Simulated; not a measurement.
# Br4OSb2, PBE: a self-consistent calculation at fixed positions

Program: an electronic-structure code (development build), plane waves with its own PAW datasets. The cell is a known structure type with other elements put in, at an estimated volume. It was generated, and needn't be a real material.

## Input

Lengths are in Å, energies in eV and positions fractional. Keys for the starting density, mixing and convergence are left out.

```yaml
crystal:
  lattice:
    - [0.0, 4.892878, 0.0]
    - [4.892878, 0.0, 0.0]
    - [2.446439, 2.446439, -8.581665]
  atoms:
    - { symbol: Br, position: [0.32751, 0.32751, 0.34498] }
    - { symbol: Br, position: [0.67249, 0.67249, 0.65502] }
    - { symbol: O, position: [0.5, 0.5, 0.0] }
    - { symbol: Sb, position: [0.1368, 0.1368, 0.7264] }
    - { symbol: Sb, position: [0.8632, 0.8632, 0.2736] }
    - { symbol: Br, position: [0.5, 0.0, 0.0] }
    - { symbol: Br, position: [0.0, 0.5, 0.0] }
kpoints:
  mp_grid: { grid: [4, 4, 2], shift: [0.5, 0.5, 0.0] }
magnetization:
  spin_polarized: false
scf:
  occupations: { method: cold, width: 0.2699 }
  lower_state_search: "off"
hamiltonian:
  pseudopotentials: { kind: paw }
  xc: pbe
basis:
  ecutwfc: 420
```

## Result

- Free energy: -24664.1554 eV per cell, -3523.4508 eV per atom (its zero depends on the PAW datasets)
- Energy extrapolated to zero smearing: -24664.1467 eV per cell
- Valence electrons: 64
- k-points at the start of the run: 12
- Spin: not polarised

Electrons near each atom are the smooth valence density's integral over a sphere (radii in Å: Br 1.40, O 0.95, Sb 1.40). The spheres may overlap, only waves up to 11 Å⁻¹ are summed, and the values aren't ionic charges.

| Atom | Electrons |
|---|---|
| Br 1 | 5.87 |
| Br 2 | 5.87 |
| O 3 | 5.30 |
| Sb 4 | 12.62 |
| Sb 5 | 12.62 |
| Br 6 | 5.86 |
| Br 7 | 5.86 |

Long-wave Fourier components of the smooth valence density, as its integral over the cell times exp(-iG·r), in electrons:

| h k l | d, Å | Re | Im |
|---|---|---|---|
| 0 0 1 | 8.582 | 7.24 | 0.00 |
| 0 1 0 | 4.705 | 5.08 | 0.00 |
| 0 1 1 | 4.705 | 5.08 | 0.00 |
| 1 0 0 | 4.705 | 5.08 | 0.00 |
| 1 0 1 | 4.705 | 5.08 | 0.00 |
| 0 0 2 | 4.291 | -10.3 | 0.00 |
| 0 1 2 | 3.719 | -14.3 | 0.00 |
| 0 1 -1 | 3.719 | -14.3 | 0.00 |
| 1 0 2 | 3.719 | -14.3 | 0.00 |
| 1 0 -1 | 3.719 | -14.3 | 0.00 |
| 1 1 1 | 3.460 | 24.2 | 0.00 |
| 1 -1 0 | 3.460 | 24.2 | 0.00 |
| 1 1 0 | 3.209 | -7.99 | 0.00 |
| 1 1 2 | 3.209 | -7.99 | 0.00 |

This state isn't known to be the ground state.
